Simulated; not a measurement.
# Nb4Ni4Ge4, a composed functional: a self-consistent calculation at fixed positions

Program: an electronic-structure code (development build), plane waves with its own PAW datasets. The cell is a crystal's, with a point defect. It was generated, and needn't be a real material.

## Input

Lengths are in Å, energies in eV and positions fractional. Keys for the starting density, mixing and convergence are left out.

```yaml
crystal:
  lattice:
    - [6.683697, -0.015348, 0.031224]
    - [-0.009165, 3.746638, 0.087115]
    - [0.035707, 0.166835, 7.13119]
  atoms:
    - { symbol: Nb, position: [0.032706, 0.214833, 0.676777] }
    - { symbol: Nb, position: [0.474286, 0.76436, 0.172747] }
    - { symbol: Nb, position: [0.519986, 0.246234, 0.830114] }
    - { symbol: Nb, position: [0.991789, 0.775697, 0.318648] }
    - { symbol: Ni, position: [0.163962, 0.242841, 0.070331] }
    - { symbol: Ge, position: [0.333933, 0.751067, 0.56756] }
    - { symbol: Ni, position: [0.65608, 0.260053, 0.428491] }
    - { symbol: Ni, position: [0.85512, 0.770968, 0.927297] }
    - { symbol: Ge, position: [0.282158, 0.278517, 0.38569] }
    - { symbol: Ge, position: [0.229445, 0.744697, 0.870293] }
    - { symbol: Ge, position: [0.771, 0.242591, 0.120888] }
    - { symbol: Ni, position: [0.704672, 0.759479, 0.621099] }
kpoints:
  mp_grid: { grid: [3, 5, 3], shift: [0.5, 0.5, 0.0] }
magnetization:
  spin_polarized: false
scf:
  occupations: { method: fermi_dirac }
  lower_state_search: "off"
hamiltonian:
  pseudopotentials: { kind: paw }
  xc: { exchange: b88, correlation: pbe }
basis:
  ecutwfc: 420
```

## Result

- Free energy: -58881.9723 eV per cell, -4906.8310 eV per atom (its zero depends on the PAW datasets)
- Energy extrapolated to zero smearing: -58881.8204 eV per cell
- Valence electrons: 180
- k-points at the start of the run: 23
- Spin: not polarised

Electrons near each atom are the smooth valence density's integral over a sphere (radii in Å: Nb 1.40, Ni 1.38, Ge 1.40). The spheres may overlap, only waves up to 11 Å⁻¹ are summed, and the values aren't ionic charges.

| Atom | Electrons |
|---|---|
| Nb 1 | 11.32 |
| Nb 2 | 11.31 |
| Nb 3 | 11.32 |
| Nb 4 | 11.23 |
| Ni 5 | 17.91 |
| Ge 6 | 13.59 |
| Ni 7 | 17.85 |
| Ni 8 | 17.84 |
| Ge 9 | 13.66 |
| Ge 10 | 13.64 |
| Ge 11 | 13.43 |
| Ni 12 | 17.86 |

Long-wave Fourier components of the smooth valence density, as the integral over the cell of the density times exp(-iG·r), in electrons:

| h k l | d, Å | Re | Im |
|---|---|---|---|
| 0 0 1 | 7.125 | 0.77 | 1.66 |
| 1 0 0 | 6.683 | -0.76 | 3.54 |
| 1 0 1 | 4.899 | 15.9 | -4.67 |
| 1 0 -1 | 4.851 | 22.5 | -5.66 |
| 0 1 0 | 3.744 | 5.05 | 0.09 |
| 0 0 2 | 3.563 | 17.6 | -0.50 |
| 0 1 1 | 3.380 | -24.1 | 2.39 |
| 2 0 0 | 3.342 | -33.2 | -8.47 |
| 1 -1 0 | 3.273 | 9.80 | 0.78 |
| 1 1 0 | 3.259 | -1.64 | 5.55 |
| 0 1 -1 | 3.252 | 30.3 | -1.87 |
| 1 0 2 | 3.157 | 6.14 | 2.41 |
| 1 0 -2 | 3.131 | -6.00 | 1.51 |
| 2 0 1 | 3.037 | 0.31 | 7.04 |

This state isn't known to be the ground state. Spin polarisation was switched off, and a magnetic state may lie much lower.
